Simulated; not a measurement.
# SnNbIr, PBEsol +U with spin-orbit coupling: a self-consistent calculation at fixed positions

Program: an electronic-structure code (development build), plane waves with its own PAW datasets. The cell is a known structure type with other elements put in, at an estimated volume. It was generated, and needn't be a real material.

## Input

Lengths are in Å, energies in eV and positions fractional. Keys for the starting density, mixing and convergence are left out.

```yaml
crystal:
  lattice:
    - [0.0, 3.100738, 3.100738]
    - [3.100738, 0.0, 3.100738]
    - [3.100738, 3.100738, 0.0]
  atoms:
    - { symbol: Sn, position: [0.25, 0.25, 0.25] }
    - { symbol: Nb, position: [0.0, 0.0, 0.0] }
    - { symbol: Ir, position: [0.5, 0.5, 0.5] }
kpoints:
  mp_grid: { grid: [5, 5, 5], shift: [0.0, 0.0, 0.0] }
magnetization:
  noncollinear: true
  spin_orbit: true
scf:
  occupations: { method: fermi_dirac }
hamiltonian:
  pseudopotentials: { kind: paw_fr }
  xc: pbesol
  hubbard:
    projectors: all-electron-ortho-atomic
    sites: [{ species: Ir, l: d, u: 6.51, j: 0.76 }]
basis:
  ecutwfc: 420
```

## Result

- Free energy: -22273.0278 eV per cell, -7424.3426 eV per atom (its zero depends on the PAW datasets)
- Energy extrapolated to zero smearing: -22272.9756 eV per cell
- Valence electrons: 44
- k-points at the start of the run: 10
- Spin: spinor wavefunctions, with every site's spin moment under 0.01 μB

Electrons near each atom are the smooth valence density's integral over a sphere (radii in Å: Sn 1.40, Nb 1.40, Ir 1.40). The spheres may overlap, only waves up to 11 Å⁻¹ are summed, and the values aren't ionic charges.

| Atom | Electrons |
|---|---|
| Sn 1 | 12.83 |
| Nb 2 | 11.23 |
| Ir 3 | 16.09 |

Eigenvalues of the Hubbard occupation matrices (spin and orbital together):

- Ir 3 5d: 0.75 0.75 0.80 0.80 0.80 0.80 0.92 0.92 0.92 0.92

Long-wave Fourier components of the smooth valence density, as its integral over the cell times exp(-iG·r), in electrons:

| h k l | d, Å | Re | Im |
|---|---|---|---|
| 0 0 1 | 3.580 | -3.71 | -9.30 |
| 0 1 0 | 3.580 | -3.71 | -9.30 |
| 1 0 0 | 3.580 | -3.71 | -9.30 |
| 1 1 1 | 3.580 | -3.71 | 9.30 |
| 0 1 1 | 3.101 | 8.87 | 0.00 |
| 1 0 1 | 3.101 | 8.87 | 0.00 |
| 1 1 0 | 3.101 | 8.87 | 0.00 |
| 1 2 1 | 2.193 | 16.9 | 0.00 |
| 2 1 1 | 2.193 | 16.9 | 0.00 |
| 0 1 -1 | 2.193 | 16.9 | 0.00 |
| 1 0 -1 | 2.193 | 16.9 | 0.00 |
| 1 1 2 | 2.193 | 16.9 | 0.00 |
| 1 -1 0 | 2.193 | 16.9 | 0.00 |
| 0 1 2 | 1.870 | -1.70 | 4.65 |

A later search on this cell and these settings reached a lower state, so the state above isn't the ground state.
